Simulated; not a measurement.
# Co3Ta, LDA: a self-consistent calculation at fixed positions

Program: an electronic-structure code (development build), plane waves with its own PAW datasets. The cell is a slab in vacuum. It was generated, and needn't be a real material.

## Input

Lengths are in Å, energies in eV and positions fractional. Keys for the starting density, mixing and convergence are left out.

```yaml
crystal:
  lattice:
    - [3.658121, 0.0, 0.0]
    - [-0.14578, -3.687873, 0.0]
    - [0.0, 0.0, 18.78476048]
  atoms:
    - { symbol: Co, position: [0.010703, 0.486798, 0.45325077] }
    - { symbol: Co, position: [0.486492, 0.513884, 0.54750554] }
    - { symbol: Co, position: [0.47107, 0.984629, 0.45249446] }
    - { symbol: Ta, position: [0.039858, 0.990512, 0.54276596] }
kpoints:
  mp_grid: { grid: [5, 5, 1], shift: [0.5, 0.5, 0.0] }
magnetization:
  spin_polarized: false
scf:
  occupations: { method: fermi_dirac, width: 0.0117 }
hamiltonian:
  pseudopotentials: { kind: paw }
  xc: lda
efield:
  axis: 3
  dipole_correction: true
  amplitude: 0.117
basis:
  ecutwfc: 420
```

## Result

- Free energy: -24865.7775 eV per cell, -6216.4444 eV per atom (its zero depends on the PAW datasets)
- Energy extrapolated to zero smearing: -24865.7726 eV per cell
- Valence electrons: 64
- k-points at the start of the run: 13
- Spin: not polarised

Electrons near each atom are the smooth valence density's integral over a sphere (radii in Å: Co 1.39, Ta 1.40). The spheres may overlap, only waves up to 11 Å⁻¹ are summed, and the values aren't ionic charges.

| Atom | Electrons |
|---|---|
| Co 1 | 16.74 |
| Co 2 | 16.89 |
| Co 3 | 16.78 |
| Ta 4 | 11.38 |

Long-wave Fourier components of the smooth valence density, as its integral over the cell times exp(-iG·r), in electrons:

| h k l | d, Å | Re | Im |
|---|---|---|---|
| 0 0 1 | 18.785 | -60.6 | -1.51 |
| 0 0 2 | 9.392 | 51.1 | 2.98 |
| 0 0 3 | 6.262 | -37.3 | -4.31 |
| 0 0 4 | 4.696 | 21.5 | 5.33 |
| 0 0 5 | 3.757 | -5.86 | -5.84 |
| 0 1 0 | 3.688 | -5.81 | 1.90 |
| 1 0 0 | 3.655 | -5.84 | -6.64 |
| 0 1 1 | 3.619 | 5.09 | -3.83 |
| 0 1 -1 | 3.619 | 5.94 | 0.23 |
| 1 0 1 | 3.588 | 5.38 | 4.27 |
| 1 0 -1 | 3.588 | 5.63 | 8.34 |
| 0 1 2 | 3.433 | -3.86 | 5.36 |
| 0 1 -2 | 3.433 | -5.45 | -2.32 |
| 1 0 2 | 3.406 | -4.30 | -1.49 |

This state isn't known to be the ground state.
